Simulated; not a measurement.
# AlNi2Hf, PBE: a self-consistent calculation at fixed positions

Program: an electronic-structure code (development build), plane waves with its own PAW datasets. The cell is a known structure type with other elements put in, at an estimated volume. It was generated, and needn't be a real material.

## Input

Lengths are in Å, energies in eV and positions fractional. Keys for the starting density, mixing and convergence are left out.

```yaml
crystal:
  lattice:
    - [0.0, 2.937491, 2.937491]
    - [2.937491, 0.0, 2.937491]
    - [2.937491, 2.937491, 0.0]
  atoms:
    - { symbol: Al, position: [0.0, 0.0, 0.0] }
    - { symbol: Ni, position: [0.25, 0.25, 0.25] }
    - { symbol: Ni, position: [0.75, 0.75, 0.75] }
    - { symbol: Hf, position: [0.5, 0.5, 0.5] }
kpoints:
  mp_grid: { grid: [5, 5, 5], shift: [0.0, 0.0, 0.0] }
magnetization:
  spin_polarized: false
scf:
  occupations: { method: fermi_dirac, width: 0.0229 }
  lower_state_search: "off"
hamiltonian:
  pseudopotentials: { kind: paw }
  xc: pbe
basis:
  ecutwfc: 420
```

## Result

- Free energy: -27940.4403 eV per cell, -6985.1101 eV per atom (its zero depends on the PAW datasets)
- Energy extrapolated to zero smearing: -27940.4374 eV per cell
- Valence electrons: 65
- k-points at the start of the run: 10
- Spin: not polarised

Electrons near each atom are the smooth valence density's integral over a sphere (radii in Å: Al 1.40, Ni 1.38, Hf 1.40). The spheres may overlap, only waves up to 11 Å⁻¹ are summed, and the values aren't ionic charges.

| Atom | Electrons |
|---|---|
| Al 1 | 2.76 |
| Ni 2 | 18.19 |
| Ni 3 | 18.19 |
| Hf 4 | 24.58 |

Long-wave Fourier components of the smooth valence density, as its integral over the cell times exp(-iG·r), in electrons:

| h k l | d, Å | Re | Im |
|---|---|---|---|
| 0 0 1 | 3.392 | -17.9 | 0.00 |
| 0 1 0 | 3.392 | -17.9 | 0.00 |
| 1 0 0 | 3.392 | -17.9 | 0.00 |
| 1 1 1 | 3.392 | -17.9 | 0.00 |
| 0 1 1 | 2.938 | -9.35 | 0.00 |
| 1 0 1 | 2.938 | -9.35 | 0.00 |
| 1 1 0 | 2.938 | -9.35 | 0.00 |
| 0 1 -1 | 2.077 | 34.1 | 0.00 |
| 1 0 -1 | 2.077 | 34.1 | 0.00 |
| 1 1 2 | 2.077 | 34.1 | 0.00 |
| 1 -1 0 | 2.077 | 34.1 | 0.00 |
| 1 2 1 | 2.077 | 34.1 | 0.00 |
| 2 1 1 | 2.077 | 34.1 | 0.00 |
| 0 1 2 | 1.771 | -10.5 | 0.00 |

This state isn't known to be the ground state.
